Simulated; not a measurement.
# K2PtBr6, PBE: a self-consistent calculation at fixed positions

Program: an electronic-structure code (development build), plane waves with its own PAW datasets. The cell is a crystal's, with a point defect. It was generated, and needn't be a real material.

## Input

Lengths are in Å, energies in eV and positions fractional. Keys for the starting density, mixing and convergence are left out.

```yaml
crystal:
  lattice:
    - [-0.00267, 5.389951, 5.349925]
    - [5.329721, 0.036944, 5.310311]
    - [5.367113, 5.38773, -0.000448]
  atoms:
    - { symbol: K, position: [0.251272, 0.254018, 0.27475] }
    - { symbol: K, position: [0.741172, 0.758498, 0.744628] }
    - { symbol: Pt, position: [0.993257, 0.013352, 0.994587] }
    - { symbol: Br, position: [0.756983, 0.23902, 0.245111] }
    - { symbol: Br, position: [0.244432, 0.778759, 0.250745] }
    - { symbol: Br, position: [0.254979, 0.775952, 0.751902] }
    - { symbol: Br, position: [0.743358, 0.251129, 0.773857] }
    - { symbol: Br, position: [0.248661, 0.236345, 0.752851] }
    - { symbol: Br, position: [0.748767, 0.766321, 0.25117] }
kpoints:
  mp_grid: { grid: [3, 3, 3], shift: [0.5, 0.0, 0.0] }
magnetization:
  spin_polarized: false
scf:
  occupations: { method: fermi_dirac }
  lower_state_search: "off"
hamiltonian:
  pseudopotentials: { kind: paw }
  xc: pbe
basis:
  ecutwfc: 420
```

## Result

- Free energy: -32306.3077 eV per cell, -3589.5897 eV per atom (its zero depends on the PAW datasets)
- Energy extrapolated to zero smearing: -32306.3043 eV per cell
- Valence electrons: 78
- k-points at the start of the run: 14
- Spin: not polarised

Electrons near each atom are the smooth valence density's integral over a sphere (radii in Å: K 1.40, Pt 1.40, Br 1.40). The spheres may overlap, only waves up to 11 Å⁻¹ are summed, and the values aren't ionic charges.

| Atom | Electrons |
|---|---|
| K 1 | 7.77 |
| K 2 | 7.77 |
| Pt 3 | 16.75 |
| Br 4 | 6.03 |
| Br 5 | 5.97 |
| Br 6 | 6.03 |
| Br 7 | 6.03 |
| Br 8 | 6.03 |
| Br 9 | 6.01 |

Long-wave Fourier components of the smooth valence density, as its integral over the cell times exp(-iG·r), in electrons:

| h k l | d, Å | Re | Im |
|---|---|---|---|
| 1 0 0 | 6.195 | 15.3 | 0.62 |
| 0 0 1 | 6.191 | 15.4 | 0.51 |
| 1 1 1 | 6.191 | 19.7 | -0.37 |
| 0 1 0 | 6.134 | 19.2 | -1.44 |
| 1 0 1 | 5.370 | 11.5 | 1.76 |
| 0 1 1 | 5.350 | 11.4 | -0.96 |
| 1 1 0 | 5.330 | 11.2 | -1.88 |
| 1 1 2 | 3.802 | 16.4 | 0.76 |
| 2 1 1 | 3.797 | 16.3 | -0.24 |
| 1 0 -1 | 3.790 | 16.3 | 2.24 |
| 1 -1 0 | 3.778 | 16.5 | 1.36 |
| 0 1 -1 | 3.769 | 16.4 | -1.59 |
| 1 2 1 | 3.762 | 16.5 | -3.17 |
| 2 1 2 | 3.245 | 10.1 | 1.05 |

This state isn't known to be the ground state.
